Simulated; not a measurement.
# S8P8, revPBE: a self-consistent calculation at fixed positions

Program: an electronic-structure code (development build), plane waves with its own PAW datasets. The cell is a slab in vacuum. It was generated, and needn't be a real material.

## Input

Lengths are in Å, energies in eV and positions fractional. Keys for the starting density, mixing and convergence are left out.

```yaml
crystal:
  lattice:
    - [6.574866, 0.0, 0.0]
    - [1.380699, -8.550663, 0.0]
    - [0.0, 0.0, 22.12117739]
  atoms:
    - { symbol: S, position: [0.575225, 0.362481, 0.59702842] }
    - { symbol: S, position: [0.517313, 0.854673, 0.61575282] }
    - { symbol: P, position: [0.542254, 0.134394, 0.38424718] }
    - { symbol: P, position: [0.271555, 0.461341, 0.58834847] }
    - { symbol: P, position: [0.529338, 0.937496, 0.52559466] }
    - { symbol: P, position: [0.804088, 0.715402, 0.6147362] }
    - { symbol: S, position: [0.030757, 0.291765, 0.44873968] }
    - { symbol: S, position: [0.96235, 0.812722, 0.47711032] }
    - { symbol: S, position: [0.539784, 0.353007, 0.42860569] }
    - { symbol: S, position: [0.178297, 0.264856, 0.59935469] }
    - { symbol: S, position: [0.559805, 0.716598, 0.48937961] }
    - { symbol: S, position: [0.961455, 0.930765, 0.60498554] }
    - { symbol: P, position: [0.228344, 0.445458, 0.39218401] }
    - { symbol: P, position: [0.186886, 0.073544, 0.39413084] }
    - { symbol: P, position: [0.852699, 0.655458, 0.52663908] }
    - { symbol: P, position: [0.832565, 0.978837, 0.51936721] }
kpoints:
  mp_grid: { grid: [3, 2, 1], shift: [0.5, 0.5, 0.0] }
magnetization:
  spin_polarized: false
scf:
  occupations: { method: fermi_dirac }
  lower_state_search: "off"
hamiltonian:
  pseudopotentials: { kind: paw }
  xc: revpbe
efield:
  axis: 3
  dipole_correction: true
basis:
  ecutwfc: 420
```

## Result

- Free energy: -13295.1807 eV per cell, -830.9488 eV per atom (its zero depends on the PAW datasets)
- Energy extrapolated to zero smearing: -13295.0376 eV per cell
- Valence electrons: 88
- k-points at the start of the run: 3
- Spin: not polarised

Electrons near each atom are the smooth valence density's integral over a sphere (radii in Å: S 1.32, P 1.39). The spheres may overlap, only waves up to 11 Å⁻¹ are summed, and the values aren't ionic charges.

| Atom | Electrons |
|---|---|
| S 1 | 5.24 |
| S 2 | 5.53 |
| P 3 | 4.26 |
| P 4 | 4.93 |
| P 5 | 5.12 |
| P 6 | 4.98 |
| S 7 | 5.13 |
| S 8 | 6.03 |
| S 9 | 5.35 |
| S 10 | 5.41 |
| S 11 | 5.61 |
| S 12 | 5.41 |
| P 13 | 4.18 |
| P 14 | 4.05 |
| P 15 | 5.41 |
| P 16 | 5.66 |

Long-wave Fourier components of the smooth valence density, as its integral over the cell times exp(-iG·r), in electrons:

| h k l | d, Å | Re | Im |
|---|---|---|---|
| 0 0 1 | 22.121 | -75.1 | 7.41 |
| 0 0 2 | 11.061 | 43.2 | -10.9 |
| 0 1 0 | 8.551 | 3.91 | 0.02 |
| 0 1 1 | 7.976 | -11.7 | -0.78 |
| 0 1 -1 | 7.976 | 5.20 | -2.15 |
| 0 0 3 | 7.374 | -8.58 | 8.70 |
| 0 1 2 | 6.765 | 14.3 | 3.86 |
| 0 1 -2 | 6.765 | -10.6 | 6.55 |
| 1 0 0 | 6.491 | -2.67 | 3.47 |
| 1 0 1 | 6.228 | -3.07 | -3.93 |
| 1 0 -1 | 6.228 | 6.18 | -4.64 |
| 1 1 0 | 5.619 | -11.5 | 8.14 |
| 1 0 2 | 5.598 | 7.68 | 6.05 |
| 1 0 -2 | 5.598 | -5.56 | 6.55 |

This state isn't known to be the ground state.
